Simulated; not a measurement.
# Sn2Rb, r2SCAN: a self-consistent calculation at fixed positions

Program: an electronic-structure code (development build), plane waves with its own PAW datasets. The cell is a crystal's, with a point defect. It was generated, and needn't be a real material.

## Input

Lengths are in Å, energies in eV and positions fractional. Keys for the starting density, mixing and convergence are left out.

```yaml
crystal:
  lattice:
    - [5.617267, -0.139744, 0.107671]
    - [2.972918, -6.528467, -0.037788]
    - [-0.094288, -0.06825, -4.811238]
  atoms:
    - { symbol: Sn, position: [0.430074, 0.140532, 0.737176] }
    - { symbol: Sn, position: [0.581447, 0.864473, 0.24483] }
    - { symbol: Rb, position: [0.874824, 0.242165, 0.235216] }
kpoints:
  mp_grid: { grid: [4, 3, 4], shift: [0.0, 0.0, 0.5] }
magnetization:
  spin_polarized: false
scf:
  occupations: { method: cold, width: 0.0805 }
  lower_state_search: "off"
hamiltonian:
  pseudopotentials: { kind: paw }
  xc: r2scan
basis:
  ecutwfc: 500
```

## Result

- Free energy: -15354.5014 eV per cell, -5118.1671 eV per atom (its zero depends on the PAW datasets)
- Energy extrapolated to zero smearing: -15354.5003 eV per cell
- Valence electrons: 37
- k-points at the start of the run: 24
- Spin: not polarised

Electrons near each atom are the smooth valence density's integral over a sphere (radii in Å: Sn 1.40, Rb 1.40). The spheres may overlap, only waves up to 11 Å⁻¹ are summed, and the values aren't ionic charges.

| Atom | Electrons |
|---|---|
| Sn 1 | 12.14 |
| Sn 2 | 12.09 |
| Rb 3 | 7.46 |

Long-wave Fourier components of the smooth valence density, as its integral over the cell times exp(-iG·r), in electrons:

| h k l | d, Å | Re | Im |
|---|---|---|---|
| 0 1 0 | 6.450 | 16.2 | -7.47 |
| 1 1 0 | 5.242 | -16.2 | -3.27 |
| 1 0 0 | 5.050 | -15.4 | 5.24 |
| 0 0 1 | 4.807 | 0.05 | -6.20 |
| 0 1 1 | 3.911 | 9.23 | -0.14 |
| 0 1 -1 | 3.800 | -9.61 | 0.82 |
| 1 1 -1 | 3.588 | 11.2 | 2.60 |
| 1 0 -1 | 3.567 | -11.3 | 4.61 |
| 1 2 0 | 3.500 | -8.72 | -3.40 |
| 1 1 1 | 3.499 | -9.57 | -3.97 |
| 1 0 1 | 3.402 | 12.3 | -2.86 |
| 1 -1 0 | 3.331 | -7.16 | 3.52 |
| 0 2 0 | 3.225 | -7.42 | -0.47 |
| 1 2 -1 | 2.830 | 17.4 | -4.58 |

This state isn't known to be the ground state.
